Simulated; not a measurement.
# FeO3Ba, HSE06: a self-consistent calculation at fixed positions

Program: an electronic-structure code (development build), plane waves with its own PAW datasets. The cell is strained, with displaced atoms. It was generated, and needn't be a real material.

## Input

Lengths are in Å, energies in eV and positions fractional. Keys for the starting density, mixing and convergence are left out.

```yaml
crystal:
  lattice:
    - [4.036266, 0.034677, 0.026141]
    - [0.034677, 4.166466, 0.130473]
    - [0.026141, 0.130473, 4.094809]
  atoms:
    - { symbol: Fe, position: [0.472427, 0.499511, 0.492308], spin: 4.0 }
    - { symbol: O, position: [0.491067, 0.534295, 0.008261] }
    - { symbol: O, position: [0.004647, 0.513629, 0.516902] }
    - { symbol: O, position: [0.504815, 0.989388, 0.503124] }
    - { symbol: Ba, position: [0.006504, 0.003418, 0.989366] }
kpoints:
  mp_grid: { grid: [3, 3, 3], shift: [0, 0, 0] }
magnetization:
  spin_polarized: true
scf:
  occupations: { method: gaussian, width: 0.1559 }
hamiltonian:
  pseudopotentials: { kind: paw }
  xc: hse06
basis:
  ecutwfc: 420
```

## Result

The hybrid ran on the mesh above. Its free energy and density were then corrected to a 5×4×5 mesh, by adding the change that a PBE run showed between the two meshes.

- Free energy: -12136.7359 eV per cell, -2427.3472 eV per atom (its zero depends on the PAW datasets)
- Valence electrons: 44
- k-points at the start of the run: 14
- Spin: collinear
- Total spin moment of the cell: about 4.1 μB

Electrons near each atom are the smooth valence density's integral over a sphere (radii in Å: Fe 1.40, O 0.95, Ba 1.40). The spheres may overlap, only waves up to 11 Å⁻¹ are summed, and the values aren't ionic charges. The spin moments are the program's own, from other spheres that don't overlap.

| Atom | Electrons | Spin moment, μB |
|---|---|---|
| Fe 1 | 15.58 | 3.62 |
| O 2 | 5.62 | -0.01 |
| O 3 | 5.64 | 0.04 |
| O 4 | 5.61 | -0.03 |
| Ba 5 | 7.38 | 0.00 |

Long-wave Fourier components of the smooth valence density, as its integral over the cell times exp(-iG·r), in electrons:

| h k l | d, Å | Re | Im |
|---|---|---|---|
| 0 1 0 | 4.160 | -12.4 | 1.78 |
| 0 0 1 | 4.088 | -12.5 | 0.11 |
| 1 0 0 | 4.036 | -12.4 | -2.71 |
| 0 1 1 | 3.012 | 10.0 | 0.86 |
| 1 1 0 | 2.920 | 9.50 | 1.38 |
| 1 0 1 | 2.890 | 9.38 | 2.88 |
| 1 -1 0 | 2.873 | 9.26 | 3.16 |
| 1 0 -1 | 2.855 | 9.42 | 0.16 |
| 0 1 -1 | 2.828 | 9.44 | -0.35 |
| 1 1 1 | 2.438 | 3.90 | -3.78 |
| 1 -1 -1 | 2.390 | 3.42 | 0.16 |
| 1 1 -1 | 2.319 | 3.30 | -1.66 |
| 1 -1 1 | 2.313 | 3.33 | -1.79 |
| 0 2 0 | 2.080 | 18.9 | -1.42 |

This state isn't known to be the ground state. A hybrid can settle in a wrong state on a partly filled d or f shell, so these values are doubtful.
